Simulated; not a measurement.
# Pt4Bi8, PBE: a self-consistent calculation at fixed positions

Program: an electronic-structure code (development build), plane waves with its own PAW datasets. The cell is strained, with displaced atoms. It was generated, and needn't be a real material.

## Input

Lengths are in Å, energies in eV and positions fractional. Keys for the starting density, mixing and convergence are left out.

```yaml
crystal:
  lattice:
    - [6.533842, 0.171988, -0.056642]
    - [0.171988, 6.62457, -0.080141]
    - [-0.056642, -0.080141, 6.692664]
  atoms:
    - { symbol: Pt, position: [0.973944, 0.985584, 0.977141] }
    - { symbol: Pt, position: [0.524756, 0.00714, 0.497561] }
    - { symbol: Pt, position: [0.498354, 0.462735, 0.958809] }
    - { symbol: Pt, position: [4.0e-05, 0.492015, 0.509672] }
    - { symbol: Bi, position: [0.406565, 0.403637, 0.408039] }
    - { symbol: Bi, position: [0.139639, 0.625323, 0.851709] }
    - { symbol: Bi, position: [0.851495, 0.105061, 0.652927] }
    - { symbol: Bi, position: [0.672811, 0.886946, 0.07967] }
    - { symbol: Bi, position: [0.629342, 0.633703, 0.630002] }
    - { symbol: Bi, position: [0.881221, 0.364861, 0.110105] }
    - { symbol: Bi, position: [0.109567, 0.925154, 0.426634] }
    - { symbol: Bi, position: [0.391404, 0.117953, 0.893553] }
kpoints:
  mp_grid: { grid: [3, 3, 3], shift: [0.5, 0.0, 0.5] }
magnetization:
  spin_polarized: false
scf:
  occupations: { method: fermi_dirac }
  lower_state_search: "off"
hamiltonian:
  pseudopotentials: { kind: paw }
  xc: pbe
basis:
  ecutwfc: 420
```

## Result

- Free energy: -149259.2967 eV per cell, -12438.2747 eV per atom (its zero depends on the PAW datasets)
- Energy extrapolated to zero smearing: -149259.2308 eV per cell
- Valence electrons: 192
- k-points at the start of the run: 14
- Spin: not polarised

Electrons near each atom are the smooth valence density's integral over a sphere (radii in Å: Pt 1.40, Bi 1.40). The spheres may overlap, only waves up to 11 Å⁻¹ are summed, and the values aren't ionic charges.

| Atom | Electrons |
|---|---|
| Pt 1 | 17.58 |
| Pt 2 | 17.15 |
| Pt 3 | 17.22 |
| Pt 4 | 17.05 |
| Bi 5 | 12.97 |
| Bi 6 | 13.02 |
| Bi 7 | 13.32 |
| Bi 8 | 13.31 |
| Bi 9 | 13.13 |
| Bi 10 | 12.92 |
| Bi 11 | 12.97 |
| Bi 12 | 13.10 |

Long-wave Fourier components of the smooth valence density, as its integral over the cell times exp(-iG·r), in electrons:

| h k l | d, Å | Re | Im |
|---|---|---|---|
| 0 0 1 | 6.691 | -0.21 | 18.3 |
| 0 1 0 | 6.616 | 4.44 | -4.45 |
| 1 0 0 | 6.527 | -0.30 | 11.4 |
| 1 1 0 | 4.772 | 4.04 | 14.0 |
| 0 1 -1 | 4.761 | 7.44 | -1.99 |
| 1 0 -1 | 4.710 | -0.07 | 6.48 |
| 0 1 1 | 4.650 | -1.50 | -3.65 |
| 1 0 1 | 4.635 | 1.43 | 2.78 |
| 1 -1 0 | 4.530 | 4.72 | 3.13 |
| 1 1 -1 | 3.939 | 24.5 | 1.47 |
| 1 1 1 | 3.833 | 14.3 | 9.98 |
| 1 -1 1 | 3.760 | 19.1 | 1.35 |
| 1 -1 -1 | 3.743 | 21.4 | -0.34 |
| 0 0 2 | 3.345 | 56.7 | 7.17 |

This state isn't known to be the ground state.
